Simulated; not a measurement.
# S2Al2Sr, PBE: a self-consistent calculation at fixed positions

Program: an electronic-structure code (development build), plane waves with its own PAW datasets. The cell is a known structure type with other elements put in, at an estimated volume. It was generated, and needn't be a real material.

## Input

Lengths are in Å, energies in eV and positions fractional. Keys for the starting density, mixing and convergence are left out.

```yaml
crystal:
  lattice:
    - [2.520636, 4.365864, 0.0]
    - [-2.520636, 4.365864, 0.0]
    - [0.0, 0.0, 5.25973]
  atoms:
    - { symbol: S, position: [0.3333, 0.3334, 0.0976] }
    - { symbol: S, position: [0.6667, 0.6666, 0.9024] }
    - { symbol: Al, position: [0.3333, 0.3334, 0.4589] }
    - { symbol: Al, position: [0.6667, 0.6666, 0.5411] }
    - { symbol: Sr, position: [0.0, 0.0, 0.0] }
kpoints:
  mp_grid: { grid: [4, 4, 4], shift: [0.0, 0.0, 0.0] }
magnetization:
  spin_polarized: false
scf:
  occupations: { method: cold, width: 0.2894 }
  lower_state_search: "off"
hamiltonian:
  pseudopotentials: { kind: paw }
  xc: pbe
basis:
  ecutwfc: 420
```

## Result

- Free energy: -6424.3914 eV per cell, -1284.8783 eV per atom (its zero depends on the PAW datasets)
- Energy extrapolated to zero smearing: -6424.4033 eV per cell
- Valence electrons: 28
- k-points at the start of the run: 24
- Spin: not polarised

Electrons near each atom are the smooth valence density's integral over a sphere (radii in Å: S 1.32, Al 1.40, Sr 1.40). The spheres may overlap, only waves up to 11 Å⁻¹ are summed, and the values aren't ionic charges.

| Atom | Electrons |
|---|---|
| S 1 | 5.61 |
| S 2 | 5.61 |
| Al 3 | 2.53 |
| Al 4 | 2.53 |
| Sr 5 | 8.06 |

Long-wave Fourier components of the smooth valence density, as its integral over the cell times exp(-iG·r), in electrons:

| h k l | d, Å | Re | Im |
|---|---|---|---|
| 0 0 1 | 5.260 | 11.7 | 0.00 |
| 0 1 0 | 4.366 | 0.91 | 0.00 |
| 1 0 0 | 4.366 | 0.92 | 0.00 |
| 1 1 0 | 4.366 | 0.92 | 0.00 |
| 0 1 1 | 3.359 | -0.27 | 0.00 |
| 0 1 -1 | 3.359 | 7.01 | 0.00 |
| 1 0 1 | 3.359 | -0.27 | 0.00 |
| 1 0 -1 | 3.359 | 7.01 | 0.00 |
| 1 1 1 | 3.359 | 7.01 | 0.00 |
| 1 1 -1 | 3.359 | -0.27 | 0.00 |
| 0 0 2 | 2.630 | 5.48 | 0.00 |
| 1 2 0 | 2.521 | 7.69 | 0.00 |
| 1 -1 0 | 2.521 | 7.69 | 0.00 |
| 2 1 0 | 2.521 | 7.69 | 0.00 |

This state isn't known to be the ground state.
